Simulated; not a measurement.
# O6V2Cu2, PBE +U: a self-consistent calculation at fixed positions

Program: an electronic-structure code (development build), plane waves with its own PAW datasets. The cell matches entry 1526340 of the Crystallography Open Database, at 1.002 times its volume per atom. It carries a charge of -1 e.

## Input

Lengths are in Å, energies in eV and positions fractional. Keys for the starting density, mixing and convergence are left out.

```yaml
crystal:
  lattice:
    - [7.34370528, 4.85594323, 0.0]
    - [2.59221266, -4.85594323, 0.0]
    - [-2.40788804, 1.14746583, 4.13270423]
  atoms:
    - { symbol: O, position: [0.2897, 0.0649, 0.9717] }
    - { symbol: O, position: [0.7897, 0.5649, 0.9717] }
    - { symbol: V, position: [0.07275, 0.13595, 0.852] }
    - { symbol: V, position: [0.57275, 0.63595, 0.852] }
    - { symbol: O, position: [0.3874, 0.6238, 0.5628] }
    - { symbol: O, position: [0.8874, 0.1238, 0.5628] }
    - { symbol: O, position: [0.02065, 0.25275, 0.2073] }
    - { symbol: O, position: [0.52065, 0.75275, 0.2073] }
    - { symbol: Cu, position: [0.3252, 0.8962, 0.3612] }
    - { symbol: Cu, position: [0.8252, 0.3962, 0.3612] }
kpoints:
  mp_grid: { grid: [3, 4, 4], shift: [0.0, 0.5, 0.5] }
magnetization:
  spin_polarized: true
scf:
  occupations: { method: fermi_dirac, width: 0.0443 }
hamiltonian:
  pseudopotentials: { kind: paw }
  xc: pbe
  hubbard:
    projectors: all-electron-ortho-atomic
    sites:
      - { species: Cu, l: d, u_eff: 5.28 }
      - { species: V, l: d, u_eff: 5.15 }
total_charge: -1
basis:
  ecutwfc: 420
```

## Result

- Free energy: -22457.7071 eV per cell, -2245.7707 eV per atom (its zero depends on the PAW datasets)
- Energy extrapolated to zero smearing: -22457.6906 eV per cell
- Valence electrons: 101
- k-points at the start of the run: 24
- Spin: collinear
- Total spin moment of the cell: about 1.0 μB

Electrons near each atom are the smooth valence density's integral over a sphere (radii in Å: O 0.95, V 1.40, Cu 1.40). The spheres may overlap, only waves up to 11 Å⁻¹ are summed, and the values aren't ionic charges. The spin moments are the program's own, from other spheres that don't overlap.

| Atom | Electrons | Spin moment, μB |
|---|---|---|
| O 1 | 5.46 | -0.36 |
| O 2 | 5.46 | -0.36 |
| V 3 | 12.80 | 1.08 |
| V 4 | 12.80 | 1.08 |
| O 5 | 5.55 | -0.35 |
| O 6 | 5.55 | -0.35 |
| O 7 | 5.57 | -0.32 |
| O 8 | 5.57 | -0.32 |
| Cu 9 | 18.09 | -0.08 |
| Cu 10 | 18.09 | -0.08 |

Long-wave Fourier components of the smooth valence density, as the integral over the cell of the density times exp(-iG·r), in electrons:

| h k l | d, Å | Re | Im |
|---|---|---|---|
| 1 -1 0 | 4.679 | -7.44 | 4.46 |
| 0 0 1 | 4.133 | -5.67 | -13.6 |
| 1 1 -1 | 4.093 | 0.54 | -5.05 |
| 2 0 0 | 4.092 | -4.63 | 23.8 |
| 1 1 0 | 3.749 | 12.9 | -67.8 |
| 2 0 -1 | 3.629 | -12.8 | -42.7 |
| 1 -1 1 | 3.614 | 20.8 | 31.0 |
| 1 -1 -1 | 2.753 | 33.5 | -32.6 |
| 0 2 -1 | 2.724 | -40.1 | -26.4 |
| 3 -1 0 | 2.676 | 35.1 | -3.05 |
| 2 0 1 | 2.495 | 29.5 | -13.6 |
| 3 1 -1 | 2.483 | -26.3 | -8.63 |
| 1 1 -2 | 2.459 | -36.5 | 7.10 |
| 0 2 0 | 2.398 | 2.79 | -1.06 |

This state isn't known to be the ground state.
